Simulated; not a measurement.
# H2Si2Y, a composed functional: a self-consistent calculation at fixed positions

Program: an electronic-structure code (development build), plane waves with its own PAW datasets. The cell is a known structure type with other elements put in, at an estimated volume. It was generated, and needn't be a real material.

## Input

Lengths are in Å, energies in eV and positions fractional. Keys for the starting density, mixing and convergence are left out.

```yaml
crystal:
  lattice:
    - [2.245543, 3.88939, 0.0]
    - [-2.245543, 3.88939, 0.0]
    - [0.0, 0.0, 4.685704]
  atoms:
    - { symbol: H, position: [0.3333, 0.3334, 0.0976] }
    - { symbol: H, position: [0.6667, 0.6666, 0.9024] }
    - { symbol: Si, position: [0.3333, 0.3334, 0.4589] }
    - { symbol: Si, position: [0.6667, 0.6666, 0.5411] }
    - { symbol: "Y", position: [0.0, 0.0, 0.0] }
kpoints:
  mp_grid: { grid: [5, 5, 4], shift: [0.0, 0.0, 0.5] }
magnetization:
  spin_polarized: false
scf:
  occupations: { method: gaussian, width: 0.0779 }
  lower_state_search: "off"
hamiltonian:
  pseudopotentials: { kind: paw }
  xc: { exchange: { b88: 0.47, rpw86: 0.53 }, correlation: vwn5 }
basis:
  ecutwfc: 420
```

## Result

- Free energy: -5267.8445 eV per cell, -1053.5689 eV per atom (its zero depends on the PAW datasets)
- Energy extrapolated to zero smearing: -5267.8385 eV per cell
- Valence electrons: 21
- k-points at the start of the run: 30
- Spin: not polarised

Electrons near each atom are the smooth valence density's integral over a sphere (radii in Å: H 0.66, Si 1.40, Y 1.40). The spheres may overlap, only waves up to 11 Å⁻¹ are summed, and the values aren't ionic charges.

| Atom | Electrons |
|---|---|
| H 1 | 0.69 |
| H 2 | 0.69 |
| Si 3 | 3.29 |
| Si 4 | 3.29 |
| Y 5 | 8.74 |

Long-wave Fourier components of the smooth valence density, as its integral over the cell times exp(-iG·r), in electrons:

| h k l | d, Å | Re | Im |
|---|---|---|---|
| 0 0 1 | 4.686 | 4.32 | 0.00 |
| 0 1 0 | 3.889 | 3.95 | 0.00 |
| 1 0 0 | 3.889 | 3.95 | 0.00 |
| 1 1 0 | 3.889 | 3.95 | 0.00 |
| 0 1 1 | 2.993 | 4.53 | 0.00 |
| 0 1 -1 | 2.993 | 6.77 | 0.00 |
| 1 0 1 | 2.993 | 4.53 | 0.00 |
| 1 0 -1 | 2.993 | 6.77 | 0.00 |
| 1 1 1 | 2.993 | 6.77 | 0.00 |
| 1 1 -1 | 2.993 | 4.53 | 0.00 |
| 0 0 2 | 2.343 | 4.94 | 0.00 |
| 1 -1 0 | 2.245 | 5.19 | 0.00 |
| 1 2 0 | 2.245 | 5.19 | 0.00 |
| 2 1 0 | 2.245 | 5.19 | 0.00 |

This state isn't known to be the ground state.
